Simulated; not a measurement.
# Ti4Cl4O4, PBE +U: a self-consistent calculation at fixed positions

Program: an electronic-structure code (development build), plane waves with its own PAW datasets. The cell matches entry 1538554 of the Crystallography Open Database, at 0.999 times its volume per atom.

## Input

Lengths are in Å, energies in eV and positions fractional. Keys for the starting density, mixing and convergence are left out.

```yaml
crystal:
  lattice:
    - [7.5763766, 0.0, 0.0]
    - [0.0, 3.37838429, 0.0]
    - [0.0, 0.0, 8.02616149]
  atoms:
    - { symbol: Ti, position: [0.0, 0.5, 0.122] }
    - { symbol: Ti, position: [0.5, 0.5, 0.122] }
    - { symbol: Ti, position: [0.25, 0.0, 0.878] }
    - { symbol: Ti, position: [0.75, 0.0, 0.878] }
    - { symbol: Cl, position: [0.0, 0.0, 0.32] }
    - { symbol: Cl, position: [0.5, 0.0, 0.32] }
    - { symbol: Cl, position: [0.25, 0.5, 0.68] }
    - { symbol: Cl, position: [0.75, 0.5, 0.68] }
    - { symbol: O, position: [0.0, 0.0, 0.935] }
    - { symbol: O, position: [0.5, 0.0, 0.935] }
    - { symbol: O, position: [0.25, 0.5, 0.065] }
    - { symbol: O, position: [0.75, 0.5, 0.065] }
kpoints:
  mp_grid: { grid: [3, 5, 3], shift: [0.5, 0.0, 0.0] }
magnetization:
  spin_polarized: true
scf:
  occupations: { method: fermi_dirac }
hamiltonian:
  pseudopotentials: { kind: paw }
  xc: pbe
  hubbard:
    projectors: all-electron-ortho-atomic
    sites: [{ species: Ti, l: d, u_eff: 4.53 }]
basis:
  ecutwfc: 420
```

## Result

- Free energy: -16592.3232 eV per cell, -1382.6936 eV per atom (its zero depends on the PAW datasets)
- Energy extrapolated to zero smearing: -16592.3232 eV per cell
- Valence electrons: 100
- k-points at the start of the run: 12
- Spin: collinear
- Total spin moment of the cell: about 4.0 μB

Electrons near each atom are the smooth valence density's integral over a sphere (radii in Å: Ti 1.40, Cl 1.28, O 0.95). The spheres may overlap, only waves up to 11 Å⁻¹ are summed, and the values aren't ionic charges. The spin moments are the program's own, from other spheres that don't overlap.

| Atom | Electrons | Spin moment, μB |
|---|---|---|
| Ti 1 | 11.33 | 0.69 |
| Ti 2 | 11.33 | 0.69 |
| Ti 3 | 11.33 | 0.69 |
| Ti 4 | 11.33 | 0.69 |
| Cl 5 | 6.36 | 0.00 |
| Cl 6 | 6.36 | 0.00 |
| Cl 7 | 6.36 | 0.00 |
| Cl 8 | 6.36 | 0.00 |
| O 9 | 5.80 | -0.02 |
| O 10 | 5.80 | -0.02 |
| O 11 | 5.80 | -0.02 |
| O 12 | 5.80 | -0.02 |

Long-wave Fourier components of the smooth valence density, as its integral over the cell times exp(-iG·r), in electrons:

| h k l | d, Å | Re | Im |
|---|---|---|---|
| 0 0 1 | 8.026 | 41.7 | 0.00 |
| 0 0 2 | 4.013 | 3.22 | 0.00 |
| 2 0 1 | 3.426 | 0.00 | -29.3 |
| 2 0 -1 | 3.426 | 0.00 | 29.3 |
| 0 1 1 | 3.114 | 0.00 | 14.2 |
| 0 1 -1 | 3.114 | 0.00 | -14.2 |
| 2 0 2 | 2.755 | 0.00 | -5.20 |
| 2 0 -2 | 2.755 | 0.00 | 5.20 |
| 0 0 3 | 2.675 | -0.45 | 0.00 |
| 0 1 2 | 2.584 | 0.00 | 45.5 |
| 0 1 -2 | 2.584 | 0.00 | -45.5 |
| 2 1 0 | 2.521 | 1.45 | 0.00 |
| 2 -1 0 | 2.521 | 1.45 | 0.00 |
| 2 1 1 | 2.405 | -7.13 | 0.00 |

This state isn't known to be the ground state.
